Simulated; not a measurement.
# SrFeO2, r2SCAN +U with spin-orbit coupling: a self-consistent calculation at fixed positions

Program: an electronic-structure code (development build), plane waves with its own PAW datasets. The cell is strained, with displaced atoms. It was generated, and needn't be a real material.

## Input

Lengths are in Å, energies in eV and positions fractional. Keys for the starting density, mixing and convergence are left out.

```yaml
crystal:
  lattice:
    - [3.852187, 0.027107, -0.062169]
    - [0.027107, 3.896592, 0.120175]
    - [-0.054127, 0.10463, 3.365438]
  atoms:
    - { symbol: Sr, position: [0.492128, 0.490564, 0.480517] }
    - { symbol: Fe, position: [0.971965, 0.990595, 0.981862], spin: 4, spin_axis: [0.99985, 0.00704, -0.01614] }
    - { symbol: O, position: [0.505637, 0.951111, 0.024153] }
    - { symbol: O, position: [0.994783, 0.525227, 0.042512] }
kpoints:
  mp_grid: { grid: [5, 5, 5], shift: [0.0, 0.5, 0.0] }
magnetization:
  noncollinear: true
  spin_orbit: true
scf:
  occupations: { method: fermi_dirac }
hamiltonian:
  pseudopotentials: { kind: paw_fr }
  xc: r2scan
  hubbard:
    projectors: all-electron-ortho-atomic
    sites: [{ species: Fe, l: d, u_eff: 2.8 }]
basis:
  ecutwfc: 500
```

## Result

- Free energy: -9174.3071 eV per cell, -2293.5768 eV per atom (its zero depends on the PAW datasets)
- Energy extrapolated to zero smearing: -9174.3022 eV per cell
- Valence electrons: 38
- k-points at the start of the run: 125
- Spin: spinor wavefunctions
- Total spin moment of the cell: about (4.0, 0.0, -0.1) μB

Electrons near each atom are the smooth valence density's integral over a sphere (radii in Å: Sr 1.40, Fe 1.40, O 0.95). The spheres may overlap, only waves up to 11 Å⁻¹ are summed, and the values aren't ionic charges. The spin moments are the program's own, under a smooth weight round each atom that overlaps its neighbours', so an atom can show some of a neighbour's spin and they needn't add up to the total.

| Atom | Electrons | Spin moment (x, y, z), μB |
|---|---|---|
| Sr 1 | 8.26 | 0.01, 0.00, 0.00 |
| Fe 2 | 16.23 | 3.46, 0.02, -0.06 |
| O 3 | 5.82 | 0.51, 0.00, -0.01 |
| O 4 | 5.82 | 0.50, 0.00, -0.01 |

Eigenvalues of the Hubbard occupation matrices (spin and orbital together):

- Fe 2 3d: 0.06 0.06 0.10 0.22 0.86 0.95 0.98 1.00 1.00 1.00

Long-wave Fourier components of the smooth valence density, as the integral over the cell of the density times exp(-iG·r), in electrons:

| h k l | d, Å | Re | Im |
|---|---|---|---|
| 0 1 0 | 3.891 | 6.44 | 2.79 |
| 1 0 0 | 3.850 | 6.45 | 2.30 |
| 0 0 1 | 3.359 | 16.1 | -1.33 |
| 1 1 0 | 2.758 | 6.24 | 2.40 |
| 1 -1 0 | 2.716 | 6.54 | 1.83 |
| 0 1 1 | 2.625 | 14.4 | 4.84 |
| 1 0 -1 | 2.574 | 13.9 | 1.10 |
| 1 0 1 | 2.491 | 13.1 | 3.27 |
| 0 1 -1 | 2.468 | 13.1 | 0.55 |
| 1 -1 -1 | 2.184 | -0.19 | -0.46 |
| 1 1 1 | 2.154 | -0.74 | 3.33 |
| 1 1 -1 | 2.111 | -0.13 | -0.75 |
| 1 -1 1 | 2.046 | -0.02 | 3.46 |
| 0 2 0 | 1.945 | 15.6 | 2.00 |

This state isn't known to be the ground state.
